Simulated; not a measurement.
# Tb2Mn2Si2, PBE: a self-consistent calculation at fixed positions

Program: an electronic-structure code (development build), plane waves with its own PAW datasets. The cell is strained, with displaced atoms. It was generated, and needn't be a real material.

## Input

Lengths are in Å, energies in eV and positions fractional. Keys for the starting density, mixing and convergence are left out.

```yaml
crystal:
  lattice:
    - [3.894435, -0.055251, -0.040096]
    - [-0.055251, 4.003949, 0.051979]
    - [-0.071367, 0.092517, 7.119333]
  atoms:
    - { symbol: Tb, position: [0.994185, 0.513897, 0.644402], spin: 6.0 }
    - { symbol: Tb, position: [0.470017, 0.999834, 0.326785], spin: 6.0 }
    - { symbol: Mn, position: [0.077789, 0.991567, 0.981956], spin: 4.5 }
    - { symbol: Mn, position: [0.44268, 0.539311, 0.016583], spin: 4.5 }
    - { symbol: Si, position: [0.008248, 0.501201, 0.234456], spin: 0.0 }
    - { symbol: Si, position: [0.490032, 0.021627, 0.800856], spin: 0.0 }
kpoints:
  mp_grid: { grid: [5, 5, 3], shift: [0.5, 0.0, 0.0] }
magnetization:
  spin_polarized: true
scf:
  occupations: { method: gaussian, width: 0.2294 }
hamiltonian:
  pseudopotentials: { kind: paw }
  xc: pbe
basis:
  ecutwfc: 420
```

## Result

- Free energy: -28958.7042 eV per cell, -4826.4507 eV per atom (its zero depends on the PAW datasets)
- Energy extrapolated to zero smearing: -28958.4997 eV per cell
- Valence electrons: 76
- k-points at the start of the run: 38
- Spin: collinear
- Total spin moment of the cell: about 12.2 μB

Electrons near each atom are the smooth valence density's integral over a sphere (radii in Å: Tb 1.40, Mn 1.40, Si 1.40). The spheres may overlap, only waves up to 11 Å⁻¹ are summed, and the values aren't ionic charges. The spin moments are the program's own, from other spheres that don't overlap.

| Atom | Electrons | Spin moment, μB |
|---|---|---|
| Tb 1 | 16.79 | 6.01 |
| Tb 2 | 16.89 | 5.99 |
| Mn 3 | 14.87 | 1.76 |
| Mn 4 | 14.74 | -2.20 |
| Si 5 | 3.61 | -0.01 |
| Si 6 | 3.80 | -0.01 |

Long-wave Fourier components of the smooth valence density, as its integral over the cell times exp(-iG·r), in electrons:

| h k l | d, Å | Re | Im |
|---|---|---|---|
| 0 0 1 | 7.117 | 10.7 | -1.71 |
| 0 1 0 | 4.002 | 0.42 | 4.56 |
| 1 0 0 | 3.893 | -0.38 | -12.2 |
| 0 0 2 | 3.558 | 8.68 | -0.98 |
| 0 1 1 | 3.527 | 2.21 | -13.3 |
| 0 1 -1 | 3.451 | 3.01 | 18.4 |
| 1 0 -1 | 3.444 | -0.71 | -28.8 |
| 1 0 1 | 3.387 | -5.24 | 11.7 |
| 1 -1 0 | 2.830 | -6.73 | -3.02 |
| 1 1 0 | 2.753 | -4.20 | -4.42 |
| 0 1 2 | 2.693 | -1.76 | 26.2 |
| 1 -1 -1 | 2.659 | 26.1 | 1.07 |
| 1 0 -2 | 2.653 | 0.31 | 8.54 |
| 0 1 -2 | 2.626 | -4.28 | -20.3 |

This state isn't known to be the ground state. An open f shell has many self-consistent states, and a run often ends in a higher one.
